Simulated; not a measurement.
# Ge6Cd3, PBE: a self-consistent calculation at fixed positions

Program: an electronic-structure code (development build), plane waves with its own PAW datasets. The cell is a known structure type with other elements put in, then strained and with its atoms displaced. It was generated, and needn't be a real material.

## Input

Lengths are in Å, energies in eV and positions fractional. Keys for the starting density, mixing and convergence are left out.

```yaml
crystal:
  lattice:
    - [4.995478, -0.010543, 0.176861]
    - [-2.506869, 4.40876, -0.004771]
    - [0.242781, 0.132608, 6.706263]
  atoms:
    - { symbol: Ge, position: [0.23149, 0.343234, 0.492661] }
    - { symbol: Ge, position: [0.80498, 0.160926, 0.847783] }
    - { symbol: Ge, position: [0.692841, 0.839447, 0.143832] }
    - { symbol: Ge, position: [0.836379, 0.65036, 0.485717] }
    - { symbol: Ge, position: [0.185906, 0.856562, 0.819915] }
    - { symbol: Ge, position: [0.327844, 0.229823, 0.160863] }
    - { symbol: Cd, position: [0.475229, 0.005054, 0.491721] }
    - { symbol: Cd, position: [0.484048, 0.513393, 0.813981] }
    - { symbol: Cd, position: [0.978946, 0.512305, 0.154029] }
kpoints:
  mp_grid: { grid: [4, 4, 3], shift: [0.5, 0.0, 0.5] }
magnetization:
  spin_polarized: false
scf:
  occupations: { method: fermi_dirac, width: 0.083 }
  lower_state_search: "off"
hamiltonian:
  pseudopotentials: { kind: paw }
  xc: pbe
basis:
  ecutwfc: 420
```

## Result

- Free energy: -50526.4621 eV per cell, -5614.0513 eV per atom (its zero depends on the PAW datasets)
- Energy extrapolated to zero smearing: -50526.4246 eV per cell
- Valence electrons: 144
- k-points at the start of the run: 24
- Spin: not polarised

Electrons near each atom are the smooth valence density's integral over a sphere (radii in Å: Ge 1.40, Cd 1.40). The spheres may overlap, only waves up to 11 Å⁻¹ are summed, and the values aren't ionic charges.

| Atom | Electrons |
|---|---|
| Ge 1 | 13.19 |
| Ge 2 | 13.05 |
| Ge 3 | 13.11 |
| Ge 4 | 13.10 |
| Ge 5 | 13.07 |
| Ge 6 | 13.14 |
| Cd 7 | 19.04 |
| Cd 8 | 19.12 |
| Cd 9 | 19.08 |

Long-wave Fourier components of the smooth valence density, as its integral over the cell times exp(-iG·r), in electrons:

| h k l | d, Å | Re | Im |
|---|---|---|---|
| 0 0 1 | 6.690 | 1.27 | 0.21 |
| 0 1 0 | 4.401 | -8.47 | -0.57 |
| 1 -1 0 | 4.350 | 1.08 | -5.13 |
| 1 0 0 | 4.327 | -9.87 | -2.72 |
| 1 0 1 | 3.776 | 13.6 | -4.87 |
| 0 1 1 | 3.744 | -9.03 | 3.87 |
| 1 -1 1 | 3.721 | -0.20 | 11.2 |
| 0 1 -1 | 3.612 | -4.98 | -3.39 |
| 1 -1 -1 | 3.577 | 5.24 | 4.53 |
| 1 0 -1 | 3.505 | 5.67 | 18.7 |
| 0 0 2 | 3.345 | 2.63 | -0.49 |
| 1 0 2 | 2.757 | -1.60 | -7.39 |
| 0 1 2 | 2.715 | 9.08 | 4.07 |
| 1 -1 2 | 2.709 | -6.97 | -2.48 |

This state isn't known to be the ground state.
